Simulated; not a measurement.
# Al2F6SrBeH3, a composed functional: a self-consistent calculation at fixed positions

Program: an electronic-structure code (development build), plane waves with its own PAW datasets. The cell is a stack of two films. It was generated, and needn't be a real material.

## Input

Lengths are in Å, energies in eV and positions fractional. Keys for the starting density, mixing and convergence are left out.

```yaml
crystal:
  lattice:
    - [5.034315, -0.086904, -0.026767]
    - [-2.440832, -4.395116, -0.082982]
    - [-0.036594, 0.150004, 6.825572]
  atoms:
    - { symbol: Al, position: [0.171299, 0.178788, 0.524495] }
    - { symbol: F, position: [0.150241, 0.664669, 0.133961] }
    - { symbol: F, position: [0.687285, 0.730821, 0.065562] }
    - { symbol: F, position: [0.45483, 0.531738, 0.382468] }
    - { symbol: F, position: [0.934001, 0.060711, 0.345249] }
    - { symbol: F, position: [0.433927, 0.020144, 0.472352] }
    - { symbol: F, position: [0.617747, 0.235481, 0.092486] }
    - { symbol: Al, position: [0.523582, 0.872947, 0.223785] }
    - { symbol: Sr, position: [0.689756, 0.496163, 0.839699] }
    - { symbol: Be, position: [0.367306, 0.829568, 0.743842] }
    - { symbol: H, position: [0.185148, 0.481365, 0.864394] }
    - { symbol: H, position: [0.663173, 0.9496, 0.837866] }
    - { symbol: H, position: [0.157895, 0.993853, 0.865373] }
kpoints:
  mp_grid: { grid: [4, 4, 3], shift: [0.5, 0.0, 0.5] }
magnetization:
  spin_polarized: false
scf:
  occupations: { method: fermi_dirac }
  lower_state_search: "off"
hamiltonian:
  pseudopotentials: { kind: paw }
  xc: { exchange: r2scan, correlation: pbesol }
basis:
  ecutwfc: 500
```

## Result

- Free energy: -9664.1625 eV per cell, -743.3971 eV per atom (its zero depends on the PAW datasets)
- Energy extrapolated to zero smearing: -9664.1317 eV per cell
- Valence electrons: 63
- k-points at the start of the run: 24
- Spin: not polarised

Electrons near each atom are the smooth valence density's integral over a sphere (radii in Å: Al 1.40, F 0.96, Sr 1.40, Be 1.31, H 0.66). The spheres may overlap, only waves up to 11 Å⁻¹ are summed, and the values aren't ionic charges.

| Atom | Electrons |
|---|---|
| Al 1 | 3.57 |
| F 2 | 6.80 |
| F 3 | 6.95 |
| F 4 | 6.79 |
| F 5 | 6.88 |
| F 6 | 6.81 |
| F 7 | 6.81 |
| Al 8 | 3.97 |
| Sr 9 | 8.51 |
| Be 10 | 1.83 |
| H 11 | 0.59 |
| H 12 | 0.71 |
| H 13 | 0.58 |

Long-wave Fourier components of the smooth valence density, as its integral over the cell times exp(-iG·r), in electrons:

| h k l | d, Å | Re | Im |
|---|---|---|---|
| 0 0 1 | 6.821 | 5.63 | -13.6 |
| 1 0 0 | 4.442 | -12.8 | 6.91 |
| 0 1 0 | 4.433 | -1.62 | 4.23 |
| 1 -1 0 | 4.314 | 1.50 | -2.86 |
| 0 1 -1 | 3.793 | -11.7 | 9.63 |
| 1 0 -1 | 3.775 | 3.64 | 11.0 |
| 1 0 1 | 3.672 | -0.34 | 10.1 |
| 1 -1 1 | 3.667 | 3.39 | -6.15 |
| 0 1 1 | 3.646 | -7.91 | 2.43 |
| 1 -1 -1 | 3.625 | -10.4 | -6.03 |
| 0 0 2 | 3.410 | 5.57 | 4.31 |
| 0 1 -2 | 2.762 | -0.30 | -0.16 |
| 1 0 -2 | 2.745 | -8.54 | 1.97 |
| 1 -1 2 | 2.692 | -7.16 | 9.66 |

This state isn't known to be the ground state.
